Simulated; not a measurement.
# Cr2Si2I2, PBE +U: a self-consistent calculation at fixed positions

Program: an electronic-structure code (development build), plane waves with its own PAW datasets. The cell is a known structure type with other elements put in, then strained and with its atoms displaced. It was generated, and needn't be a real material.

## Input

Lengths are in Å, energies in eV and positions fractional. Keys for the starting density, mixing and convergence are left out.

```yaml
crystal:
  lattice:
    - [4.484525, -0.006962, 0.074666]
    - [-0.006962, 4.383441, 0.072787]
    - [0.121665, 0.118602, 6.91524]
  atoms:
    - { symbol: Cr, position: [0.046505, 0.517565, 0.174038] }
    - { symbol: Cr, position: [0.463302, 0.00717, 0.811175] }
    - { symbol: Si, position: [0.983984, 0.01777, 0.989036] }
    - { symbol: Si, position: [0.492427, 0.550898, 0.996165] }
    - { symbol: I, position: [0.990045, 0.455283, 0.679] }
    - { symbol: I, position: [0.489534, 0.999348, 0.313743] }
kpoints:
  mp_grid: { grid: [4, 4, 3], shift: [0.5, 0.0, 0.0] }
magnetization:
  spin_polarized: false
scf:
  occupations: { method: fermi_dirac }
  lower_state_search: "off"
hamiltonian:
  pseudopotentials: { kind: paw }
  xc: pbe
  hubbard:
    projectors: all-electron-ortho-atomic
    sites: [{ species: Cr, l: d, u_eff: 4.23 }]
basis:
  ecutwfc: 420
```

## Result

- Free energy: -23039.4824 eV per cell, -3839.9137 eV per atom (its zero depends on the PAW datasets)
- Energy extrapolated to zero smearing: -23039.4268 eV per cell
- Valence electrons: 70
- k-points at the start of the run: 24
- Spin: not polarised

Electrons near each atom are the smooth valence density's integral over a sphere (radii in Å: Cr 1.40, Si 1.40, I 1.40). The spheres may overlap, only waves up to 11 Å⁻¹ are summed, and the values aren't ionic charges.

| Atom | Electrons |
|---|---|
| Cr 1 | 13.21 |
| Cr 2 | 13.24 |
| Si 3 | 3.31 |
| Si 4 | 3.37 |
| I 5 | 15.08 |
| I 6 | 15.06 |

Eigenvalues of the Hubbard occupation matrices (for one spin):

- Cr 1 3d: 0.05 0.09 0.70 0.83 0.87
- Cr 2 3d: 0.06 0.08 0.72 0.83 0.86

Long-wave Fourier components of the smooth valence density, as its integral over the cell times exp(-iG·r), in electrons:

| h k l | d, Å | Re | Im |
|---|---|---|---|
| 0 0 1 | 6.909 | 4.54 | 0.51 |
| 1 0 0 | 4.482 | -0.20 | -5.87 |
| 0 1 0 | 4.381 | 0.68 | -2.34 |
| 1 0 1 | 3.821 | -1.62 | 0.91 |
| 0 1 1 | 3.758 | 3.97 | 0.12 |
| 1 0 -1 | 3.703 | 2.15 | -5.33 |
| 0 1 -1 | 3.645 | -4.90 | 4.01 |
| 0 0 2 | 3.455 | -24.9 | -1.62 |
| 1 -1 0 | 3.140 | -37.1 | 1.49 |
| 1 1 0 | 3.127 | -36.2 | -2.62 |
| 1 1 1 | 2.902 | 9.44 | 2.26 |
| 1 -1 -1 | 2.859 | 0.73 | -0.60 |
| 1 -1 1 | 2.858 | 3.34 | 0.02 |
| 1 1 -1 | 2.799 | -5.02 | 2.56 |

This state isn't known to be the ground state.
